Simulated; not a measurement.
# Dy2Au4, r2SCAN +U: a self-consistent calculation at fixed positions

Program: an electronic-structure code (development build), plane waves with its own PAW datasets. The cell matches entry 1510389 of the Crystallography Open Database, at 0.994 times its volume per atom.

## Input

Lengths are in Å, energies in eV and positions fractional. Keys for the starting density, mixing and convergence are left out.

```yaml
crystal:
  lattice:
    - [0.0, 0.0, 8.92405592]
    - [3.67461126, 0.0, 0.0]
    - [0.0, 3.67461126, 0.0]
  atoms:
    - { symbol: Dy, position: [0.0, 0.0, 0.0], spin: 5.0 }
    - { symbol: Dy, position: [0.5, 0.5, 0.5], spin: 5.0 }
    - { symbol: Au, position: [0.33, 0.0, 0.0] }
    - { symbol: Au, position: [0.83, 0.5, 0.5] }
    - { symbol: Au, position: [0.17, 0.5, 0.5] }
    - { symbol: Au, position: [0.67, 0.0, 0.0] }
kpoints:
  mp_grid: { grid: [2, 5, 5], shift: [0.5, 0.0, 0.0] }
magnetization:
  spin_polarized: true
scf:
  occupations: { method: fermi_dirac }
hamiltonian:
  pseudopotentials: { kind: paw }
  xc: r2scan
  hubbard:
    projectors: all-electron-ortho-atomic
    sites: [{ species: Dy, l: f, u_eff: 2.99 }]
basis:
  ecutwfc: 500
```

## Result

- Free energy: -73895.3008 eV per cell, -12315.8835 eV per atom (its zero depends on the PAW datasets)
- Energy extrapolated to zero smearing: -73895.2733 eV per cell
- Valence electrons: 116
- k-points at the start of the run: 25 (the crystal's symmetry wasn't imposed)
- Spin: collinear
- Total spin moment of the cell: about 10.2 μB

Electrons near each atom are the smooth valence density's integral over a sphere (radii in Å: Dy 1.40, Au 1.40). The spheres may overlap, only waves up to 11 Å⁻¹ are summed, and the values aren't ionic charges. The spin moments are the program's own, from other spheres that don't overlap.

| Atom | Electrons | Spin moment, μB |
|---|---|---|
| Dy 1 | 17.77 | 5.04 |
| Dy 2 | 17.77 | 5.04 |
| Au 3 | 17.96 | -0.02 |
| Au 4 | 17.96 | -0.02 |
| Au 5 | 17.96 | -0.02 |
| Au 6 | 17.96 | -0.02 |

Long-wave Fourier components of the smooth valence density, as its integral over the cell times exp(-iG·r), in electrons:

| h k l | d, Å | Re | Im |
|---|---|---|---|
| 2 0 0 | 4.462 | -1.17 | 0.00 |
| 1 0 1 | 3.398 | 2.07 | 0.00 |
| 1 0 -1 | 3.398 | 2.07 | 0.00 |
| 1 1 0 | 3.398 | 2.06 | 0.00 |
| 1 -1 0 | 3.398 | 2.06 | 0.00 |
| 0 1 1 | 2.598 | 62.8 | 0.00 |
| 0 1 -1 | 2.598 | 62.8 | 0.00 |
| 3 0 1 | 2.312 | 55.0 | 0.00 |
| 3 0 -1 | 2.312 | 55.0 | 0.00 |
| 3 1 0 | 2.312 | 55.0 | 0.00 |
| 3 -1 0 | 2.312 | 55.0 | 0.00 |
| 2 1 1 | 2.245 | 1.50 | 0.00 |
| 2 1 -1 | 2.245 | 1.50 | 0.00 |
| 2 -1 1 | 2.245 | 1.50 | 0.00 |

This state isn't known to be the ground state. An open f shell has many self-consistent states, and a run often ends in a higher one.
